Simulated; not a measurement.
# Sn2Au2Te2, r2SCAN: a self-consistent calculation at fixed positions

Program: an electronic-structure code (development build), plane waves with its own PAW datasets. The cell is a known structure type with other elements put in, at an estimated volume. It was generated, and needn't be a real material.

## Input

Lengths are in Å, energies in eV and positions fractional. Keys for the starting density, mixing and convergence are left out.

```yaml
crystal:
  lattice:
    - [5.721708, 0.0, 0.0]
    - [0.0, 4.907348, 0.0]
    - [0.0, 0.0, 6.607003]
  atoms:
    - { symbol: Sn, position: [0.25, 0.5, 0.7107] }
    - { symbol: Sn, position: [0.75, 0.5, 0.2893] }
    - { symbol: Au, position: [0.0, 0.0, 0.0] }
    - { symbol: Au, position: [0.5, 0.0, 0.0] }
    - { symbol: Te, position: [0.25, 0.0, 0.2907] }
    - { symbol: Te, position: [0.75, 0.0, 0.7093] }
kpoints:
  mp_grid: { grid: [3, 4, 3], shift: [0.0, 0.0, 0.0] }
magnetization:
  spin_polarized: false
scf:
  occupations: { method: fermi_dirac, width: 0.0161 }
  lower_state_search: "off"
hamiltonian:
  pseudopotentials: { kind: paw }
  xc: r2scan
basis:
  ecutwfc: 500
```

## Result

- Free energy: -52391.3871 eV per cell, -8731.8978 eV per atom (its zero depends on the PAW datasets)
- Energy extrapolated to zero smearing: -52391.3844 eV per cell
- Valence electrons: 98
- k-points at the start of the run: 12
- Spin: not polarised

Electrons near each atom are the smooth valence density's integral over a sphere (radii in Å: Sn 1.40, Au 1.40, Te 1.40). The spheres may overlap, only waves up to 11 Å⁻¹ are summed, and the values aren't ionic charges.

| Atom | Electrons |
|---|---|
| Sn 1 | 11.89 |
| Sn 2 | 11.89 |
| Au 3 | 18.17 |
| Au 4 | 18.17 |
| Te 5 | 14.37 |
| Te 6 | 14.37 |

Long-wave Fourier components of the smooth valence density, as its integral over the cell times exp(-iG·r), in electrons:

| h k l | d, Å | Re | Im |
|---|---|---|---|
| 0 0 1 | 6.607 | 21.0 | 0.00 |
| 0 1 0 | 4.907 | 34.9 | 0.00 |
| 1 0 1 | 4.325 | -3.33 | 0.00 |
| 1 0 -1 | 4.325 | 3.33 | 0.00 |
| 0 1 1 | 3.939 | 27.4 | 0.00 |
| 0 1 -1 | 3.939 | 27.4 | 0.00 |
| 0 0 2 | 3.304 | -7.62 | 0.00 |
| 1 1 1 | 3.245 | -35.9 | 0.00 |
| 1 1 -1 | 3.245 | 35.9 | 0.00 |
| 1 -1 1 | 3.245 | -35.9 | 0.00 |
| 1 -1 -1 | 3.245 | 35.9 | 0.00 |
| 1 0 2 | 2.861 | 1.61 | 0.00 |
| 1 0 -2 | 2.861 | -1.61 | 0.00 |
| 2 0 0 | 2.861 | -11.1 | 0.00 |

This state isn't known to be the ground state.
